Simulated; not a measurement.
# Sn4Nb8, a composed functional: a self-consistent calculation at fixed positions

Program: an electronic-structure code (development build), plane waves with its own PAW datasets. The cell is a known structure type with other elements put in, at an estimated volume. It was generated, and needn't be a real material.

## Input

Lengths are in Å, energies in eV and positions fractional. Keys for the starting density, mixing and convergence are left out.

```yaml
crystal:
  lattice:
    - [7.29878492, 0.0, 0.0]
    - [0.0, 4.67184817, 0.0]
    - [0.0, 0.0, 8.754719]
  atoms:
    - { symbol: Sn, position: [0.2512, 0.25, 0.1068] }
    - { symbol: Sn, position: [0.2488, 0.75, 0.6068] }
    - { symbol: Sn, position: [0.7512, 0.25, 0.3932] }
    - { symbol: Sn, position: [0.7488, 0.75, 0.8932] }
    - { symbol: Nb, position: [0.6561, 0.25, 0.0723] }
    - { symbol: Nb, position: [0.8439, 0.75, 0.5723] }
    - { symbol: Nb, position: [0.1561, 0.25, 0.4277] }
    - { symbol: Nb, position: [0.3439, 0.75, 0.9277] }
    - { symbol: Nb, position: [0.5213, 0.25, 0.6808] }
    - { symbol: Nb, position: [0.9787, 0.75, 0.1808] }
    - { symbol: Nb, position: [0.0213, 0.25, 0.8192] }
    - { symbol: Nb, position: [0.4787, 0.75, 0.3192] }
kpoints:
  mp_grid: { grid: [3, 4, 2], shift: [0.0, 0.5, 0.5] }
magnetization:
  spin_polarized: false
scf:
  occupations: { method: fermi_dirac }
  lower_state_search: "off"
hamiltonian:
  pseudopotentials: { kind: paw }
  xc: { exchange: r2scan, correlation: pbe }
basis:
  ecutwfc: 500
```

## Result

- Free energy: -60650.0884 eV per cell, -5054.1740 eV per atom (its zero depends on the PAW datasets)
- Energy extrapolated to zero smearing: -60649.9136 eV per cell
- Valence electrons: 160
- k-points at the start of the run: 4
- Spin: not polarised

Electrons near each atom are the smooth valence density's integral over a sphere (radii in Å: Sn 1.40, Nb 1.40). The spheres may overlap, only waves up to 11 Å⁻¹ are summed, and the values aren't ionic charges.

| Atom | Electrons |
|---|---|
| Sn 1 | 12.37 |
| Sn 2 | 12.37 |
| Sn 3 | 12.37 |
| Sn 4 | 12.37 |
| Nb 5 | 10.99 |
| Nb 6 | 10.99 |
| Nb 7 | 10.99 |
| Nb 8 | 10.99 |
| Nb 9 | 10.84 |
| Nb 10 | 10.84 |
| Nb 11 | 10.84 |
| Nb 12 | 10.84 |

Long-wave Fourier components of the smooth valence density, as its integral over the cell times exp(-iG·r), in electrons:

| h k l | d, Å | Re | Im |
|---|---|---|---|
| 1 0 1 | 5.606 | -3.83 | 0.00 |
| 1 0 -1 | 5.606 | -3.83 | 0.00 |
| 0 0 2 | 4.377 | 8.63 | 0.00 |
| 0 1 1 | 4.122 | -8.84 | 0.00 |
| 0 1 -1 | 4.122 | 8.84 | 0.00 |
| 1 0 2 | 3.754 | -12.5 | 0.00 |
| 1 0 -2 | 3.754 | 12.5 | 0.00 |
| 2 0 0 | 3.649 | -19.1 | 0.00 |
| 1 1 1 | 3.589 | -7.27 | 0.00 |
| 1 1 -1 | 3.589 | -7.27 | 0.00 |
| 1 -1 1 | 3.589 | 7.27 | 0.00 |
| 1 -1 -1 | 3.589 | 7.27 | 0.00 |
| 2 0 1 | 3.369 | -4.83 | 0.00 |
| 2 0 -1 | 3.369 | 4.83 | 0.00 |

This state isn't known to be the ground state.
